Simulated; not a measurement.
# Nd2Tl5, PBE: a self-consistent calculation at fixed positions

Program: an electronic-structure code (development build), plane waves with its own PAW datasets. The cell is a crystal's, with a point defect. It was generated, and needn't be a real material.

## Input

Lengths are in Å, energies in eV and positions fractional. Keys for the starting density, mixing and convergence are left out.

```yaml
crystal:
  lattice:
    - [4.904965, -0.106237, -4.82569]
    - [-0.046694, 4.826235, 0.059543]
    - [4.885151, 0.012849, 4.805876]
  atoms:
    - { symbol: Nd, position: [0.970652, 0.970575, 0.021276] }
    - { symbol: Nd, position: [0.441625, 0.948827, 0.502748] }
    - { symbol: Tl, position: [0.219243, 0.511745, 0.728758] }
    - { symbol: Tl, position: [0.755041, 0.484313, 0.252584] }
    - { symbol: Tl, position: [0.456508, 0.868714, 0.01038] }
    - { symbol: Tl, position: [0.24376, 0.575641, 0.22769] }
    - { symbol: Tl, position: [0.737847, 0.491579, 0.753222] }
kpoints:
  mp_grid: { grid: [3, 4, 3], shift: [0.0, 0.0, 0.5] }
magnetization:
  spin_polarized: false
scf:
  occupations: { method: fermi_dirac }
  lower_state_search: "off"
hamiltonian:
  pseudopotentials: { kind: paw }
  xc: pbe
basis:
  ecutwfc: 420
```

## Result

- Free energy: -71878.5584 eV per cell, -10268.3655 eV per atom (its zero depends on the PAW datasets)
- Energy extrapolated to zero smearing: -71877.8659 eV per cell
- Valence electrons: 93
- k-points at the start of the run: 19
- Spin: not polarised

Electrons near each atom are the smooth valence density's integral over a sphere (radii in Å: Nd 1.40, Tl 1.40). The spheres may overlap, only waves up to 11 Å⁻¹ are summed, and the values aren't ionic charges.

| Atom | Electrons |
|---|---|
| Nd 1 | 11.50 |
| Nd 2 | 11.52 |
| Tl 3 | 11.34 |
| Tl 4 | 11.30 |
| Tl 5 | 11.47 |
| Tl 6 | 11.52 |
| Tl 7 | 11.27 |

Long-wave Fourier components of the smooth valence density, as its integral over the cell times exp(-iG·r), in electrons:

| h k l | d, Å | Re | Im |
|---|---|---|---|
| 1 0 0 | 6.877 | -8.22 | -4.94 |
| 0 0 1 | 6.852 | 11.3 | -2.09 |
| 1 0 1 | 4.894 | 9.41 | 2.30 |
| 0 1 0 | 4.824 | -12.6 | 16.1 |
| 1 0 -1 | 4.815 | 9.25 | 3.09 |
| 1 -1 0 | 4.008 | -15.3 | 2.88 |
| 0 1 1 | 3.952 | 9.85 | 3.39 |
| 0 1 -1 | 3.937 | 2.73 | 8.08 |
| 1 1 0 | 3.893 | 1.75 | -10.9 |
| 1 -1 1 | 3.469 | 7.76 | 6.62 |
| 1 -1 -1 | 3.451 | 8.53 | 1.96 |
| 2 0 0 | 3.439 | -11.4 | 7.72 |
| 0 0 2 | 3.426 | -8.20 | -7.01 |
| 1 1 1 | 3.403 | 8.91 | -4.04 |

This state isn't known to be the ground state.
